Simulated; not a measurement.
# Co2RbO6Na7, r2SCAN: a self-consistent calculation at fixed positions

Program: an electronic-structure code (development build), plane waves with its own PAW datasets. The cell is strained, with displaced atoms. It was generated, and needn't be a real material.

## Input

Lengths are in Å, energies in eV and positions fractional. Keys for the starting density, mixing and convergence are left out.

```yaml
crystal:
  lattice:
    - [-0.001433, 4.36586, -0.038881]
    - [5.339957, -2.184706, 0.040247]
    - [0.150429, 0.095169, -10.877816]
  atoms:
    - { symbol: Co, position: [0.580535, 0.168495, 0.75873] }
    - { symbol: Co, position: [0.418076, 0.843889, 0.24287] }
    - { symbol: Rb, position: [0.001632, 0.003747, 0.999906] }
    - { symbol: O, position: [0.675644, 0.354299, 0.605769] }
    - { symbol: O, position: [0.326229, 0.646676, 0.392833] }
    - { symbol: O, position: [0.32609, 0.632493, 0.106189] }
    - { symbol: O, position: [0.689244, 0.370379, 0.890257] }
    - { symbol: Na, position: [0.266039, 0.552627, 0.894093] }
    - { symbol: Na, position: [0.725869, 0.459793, 0.104293] }
    - { symbol: Na, position: [0.491538, 0.006528, 0.503617] }
    - { symbol: Na, position: [0.859954, 0.711676, 0.721961] }
    - { symbol: Na, position: [0.151731, 0.297108, 0.279694] }
    - { symbol: O, position: [0.419599, 0.832557, 0.73088] }
    - { symbol: O, position: [0.57943, 0.162055, 0.271145] }
    - { symbol: Na, position: [0.235146, 0.465613, 0.593697] }
    - { symbol: Na, position: [0.761911, 0.527908, 0.408187] }
kpoints:
  mp_grid: { grid: [5, 4, 2], shift: [0.0, 0.5, 0.5] }
magnetization:
  spin_polarized: false
scf:
  occupations: { method: fermi_dirac }
  lower_state_search: "off"
hamiltonian:
  pseudopotentials: { kind: paw }
  xc: r2scan
basis:
  ecutwfc: 500
```

## Result

- Free energy: -27375.8244 eV per cell, -1710.9890 eV per atom (its zero depends on the PAW datasets)
- Energy extrapolated to zero smearing: -27375.6043 eV per cell
- Valence electrons: 142
- k-points at the start of the run: 20
- Spin: not polarised

Electrons near each atom are the smooth valence density's integral over a sphere (radii in Å: Co 1.39, Rb 1.40, O 0.95, Na 1.40). The spheres may overlap, only waves up to 11 Å⁻¹ are summed, and the values aren't ionic charges.

| Atom | Electrons |
|---|---|
| Co 1 | 17.31 |
| Co 2 | 17.38 |
| Rb 3 | 7.46 |
| O 4 | 5.65 |
| O 5 | 5.64 |
| O 6 | 5.62 |
| O 7 | 5.64 |
| Na 8 | 8.42 |
| Na 9 | 8.39 |
| Na 10 | 8.43 |
| Na 11 | 8.47 |
| Na 12 | 8.48 |
| O 13 | 5.65 |
| O 14 | 5.70 |
| Na 15 | 8.48 |
| Na 16 | 8.47 |

Long-wave Fourier components of the smooth valence density, as its integral over the cell times exp(-iG·r), in electrons:

| h k l | d, Å | Re | Im |
|---|---|---|---|
| 0 0 1 | 10.877 | -4.21 | 0.45 |
| 0 0 2 | 5.439 | -26.5 | 0.27 |
| 0 1 0 | 5.339 | -13.4 | -0.47 |
| 0 1 1 | 4.812 | 10.6 | 0.28 |
| 0 1 -1 | 4.774 | -11.0 | 1.58 |
| 1 -1 0 | 4.042 | -36.0 | -1.60 |
| 1 0 0 | 4.040 | -36.5 | -0.74 |
| 0 1 2 | 3.829 | -13.3 | -0.32 |
| 1 0 1 | 3.812 | -5.69 | 1.25 |
| 1 -1 1 | 3.804 | 22.9 | 0.35 |
| 0 1 -2 | 3.791 | -17.9 | 0.25 |
| 1 -1 -1 | 3.773 | -6.43 | 1.09 |
| 1 0 -1 | 3.762 | 23.5 | -0.33 |
| 0 0 3 | 3.626 | 1.85 | 0.10 |

This state isn't known to be the ground state.
